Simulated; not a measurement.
# Hg2Se7VCs, a composed functional +U: a self-consistent calculation at fixed positions

Program: an electronic-structure code (development build), plane waves with its own PAW datasets. The cell is a known structure type with other elements put in, at an estimated volume. It was generated, and needn't be a real material.

## Input

Lengths are in Å, energies in eV and positions fractional. Keys for the starting density, mixing and convergence are left out.

```yaml
crystal:
  lattice:
    - [4.598861, 5.088957, 0.0]
    - [4.598861, -5.088957, 0.0]
    - [1.022561, 0.0, -7.122498]
  atoms:
    - { symbol: Hg, position: [0.9455, 0.6605, 0.5806] }
    - { symbol: Hg, position: [0.3395, 0.0545, 0.4194] }
    - { symbol: Se, position: [0.6826, 0.6338, 0.7743] }
    - { symbol: Se, position: [0.3662, 0.3174, 0.2257] }
    - { symbol: Se, position: [0.8561, 0.5295, 0.3352] }
    - { symbol: Se, position: [0.4705, 0.1439, 0.6648] }
    - { symbol: Se, position: [0.1842, 0.5564, 0.7199] }
    - { symbol: Se, position: [0.4436, 0.8158, 0.2801] }
    - { symbol: Se, position: [0.0068, 0.9932, 0.5] }
    - { symbol: V, position: [0.4975, 0.5025, 0.5], spin: 2.0 }
    - { symbol: Cs, position: [0.89532, 0.10468, 0.0] }
kpoints:
  mp_grid: { grid: [3, 3, 3], shift: [0.0, 0.0, 0.0] }
magnetization:
  spin_polarized: true
scf:
  occupations: { method: gaussian, width: 0.0122 }
hamiltonian:
  pseudopotentials: { kind: paw }
  xc: { exchange: pbe, correlation: none }
  hubbard:
    sites: [{ species: V, l: d, u_eff: 6.16 }]
    projectors: all-electron-ortho-atomic
basis:
  ecutwfc: 420
```

## Result

- Free energy: -73784.6594 eV per cell, -6707.6963 eV per atom (its zero depends on the PAW datasets)
- Energy extrapolated to zero smearing: -73784.6590 eV per cell
- Valence electrons: 174
- k-points at the start of the run: 10
- Spin: collinear
- Total spin moment of the cell: about 2.5 μB

Electrons near each atom are the smooth valence density's integral over a sphere (radii in Å: Hg 1.40, Se 1.40, V 1.40, Cs 1.40). The spheres may overlap, only waves up to 11 Å⁻¹ are summed, and the values aren't ionic charges. The spin moments are the program's own, from other spheres that don't overlap.

| Atom | Electrons | Spin moment, μB |
|---|---|---|
| Hg 1 | 19.68 | -0.01 |
| Hg 2 | 19.68 | -0.01 |
| Se 3 | 15.30 | -0.02 |
| Se 4 | 15.30 | -0.02 |
| Se 5 | 15.28 | -0.04 |
| Se 6 | 15.28 | -0.04 |
| Se 7 | 15.35 | -0.06 |
| Se 8 | 15.35 | -0.06 |
| Se 9 | 15.33 | -0.06 |
| V 10 | 12.01 | 2.59 |
| Cs 11 | 6.66 | 0.00 |

Eigenvalues of the Hubbard occupation matrices (spin up; spin down):

- V 10 3d: 0.20 0.21 0.96 0.97 0.97; 0.03 0.03 0.03 0.11 0.12

Long-wave Fourier components of the smooth valence density, as its integral over the cell times exp(-iG·r), in electrons:

| h k l | d, Å | Re | Im |
|---|---|---|---|
| 0 0 1 | 7.122 | -67.1 | 0.00 |
| 0 1 0 | 6.786 | -13.2 | 13.0 |
| 1 0 0 | 6.786 | -13.2 | -13.0 |
| 0 1 1 | 5.196 | -15.4 | -25.7 |
| 1 0 1 | 5.196 | -15.4 | 25.7 |
| 1 -1 0 | 5.089 | 13.0 | -40.3 |
| 0 1 -1 | 4.672 | 9.70 | 3.45 |
| 1 0 -1 | 4.672 | 9.70 | -3.45 |
| 1 1 0 | 4.552 | -28.4 | 0.00 |
| 1 -1 1 | 4.141 | -2.59 | 38.3 |
| 1 -1 -1 | 4.141 | -2.59 | 38.3 |
| 1 1 1 | 4.110 | -14.2 | 0.00 |
| 1 1 -1 | 3.610 | 33.8 | 0.00 |
| 0 0 2 | 3.561 | -16.7 | 0.00 |

This state isn't known to be the ground state.
